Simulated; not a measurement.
# Nb2O10P2, PBE: a self-consistent calculation at fixed positions

Program: an electronic-structure code (development build), plane waves with its own PAW datasets. The cell matches entry 1517727 of the Crystallography Open Database, at 1.027 times its volume per atom.

## Input

Lengths are in Å, energies in eV and positions fractional. Keys for the starting density, mixing and convergence are left out.

```yaml
crystal:
  lattice:
    - [6.46161119, 0.0, 0.0]
    - [0.0, 6.46161119, 0.0]
    - [0.0, 0.0, 4.1621381]
  atoms:
    - { symbol: Nb, position: [0.25, 0.25, 0.7819] }
    - { symbol: Nb, position: [0.75, 0.75, 0.2181] }
    - { symbol: O, position: [0.25, 0.25, 0.2036] }
    - { symbol: O, position: [0.75, 0.75, 0.7964] }
    - { symbol: P, position: [0.25, 0.75, 0.5] }
    - { symbol: P, position: [0.75, 0.25, 0.5] }
    - { symbol: O, position: [0.75, 0.4446, 0.2877] }
    - { symbol: O, position: [0.0554, 0.75, 0.2877] }
    - { symbol: O, position: [0.75, 0.0554, 0.2877] }
    - { symbol: O, position: [0.4446, 0.75, 0.2877] }
    - { symbol: O, position: [0.25, 0.5554, 0.7123] }
    - { symbol: O, position: [0.5554, 0.25, 0.7123] }
    - { symbol: O, position: [0.25, 0.9446, 0.7123] }
    - { symbol: O, position: [0.9446, 0.25, 0.7123] }
kpoints:
  mp_grid: { grid: [3, 3, 4], shift: [0.5, 0.5, 0.0] }
magnetization:
  spin_polarized: true
scf:
  occupations: { method: cold, width: 0.0415 }
hamiltonian:
  pseudopotentials: { kind: paw }
  xc: pbe
basis:
  ecutwfc: 420
```

## Result

- Free energy: -16300.0819 eV per cell, -1164.2916 eV per atom (its zero depends on the PAW datasets)
- Energy extrapolated to zero smearing: -16300.0819 eV per cell
- Valence electrons: 96
- k-points at the start of the run: 9
- Spin: collinear, with every site's spin moment under 0.01 μB

Electrons near each atom are the smooth valence density's integral over a sphere (radii in Å: Nb 1.40, O 0.95, P 1.39). The spheres may overlap, only waves up to 11 Å⁻¹ are summed, and the values aren't ionic charges.

| Atom | Electrons |
|---|---|
| Nb 1 | 12.12 |
| Nb 2 | 12.12 |
| O 3 | 5.74 |
| O 4 | 5.74 |
| P 5 | 9.70 |
| P 6 | 9.70 |
| O 7 | 5.94 |
| O 8 | 5.94 |
| O 9 | 5.94 |
| O 10 | 5.94 |
| O 11 | 5.94 |
| O 12 | 5.94 |
| O 13 | 5.94 |
| O 14 | 5.94 |

Long-wave Fourier components of the smooth valence density, as its integral over the cell times exp(-iG·r), in electrons:

| h k l | d, Å | Re | Im |
|---|---|---|---|
| 1 1 0 | 4.569 | -8.74 | 0.00 |
| 1 -1 0 | 4.569 | 8.74 | 0.00 |
| 0 0 1 | 4.162 | -8.32 | 0.00 |
| 0 1 1 | 3.499 | 18.0 | 0.00 |
| 0 1 -1 | 3.499 | -18.0 | 0.00 |
| 1 0 1 | 3.499 | 18.0 | 0.00 |
| 1 0 -1 | 3.499 | -18.0 | 0.00 |
| 0 2 0 | 3.231 | -31.3 | 0.00 |
| 2 0 0 | 3.231 | -31.3 | 0.00 |
| 1 1 1 | 3.077 | -11.4 | 0.00 |
| 1 1 -1 | 3.077 | -11.4 | 0.00 |
| 1 -1 1 | 3.077 | 11.4 | 0.00 |
| 1 -1 -1 | 3.077 | 11.4 | 0.00 |
| 0 2 1 | 2.552 | -1.78 | 0.00 |

This state isn't known to be the ground state.
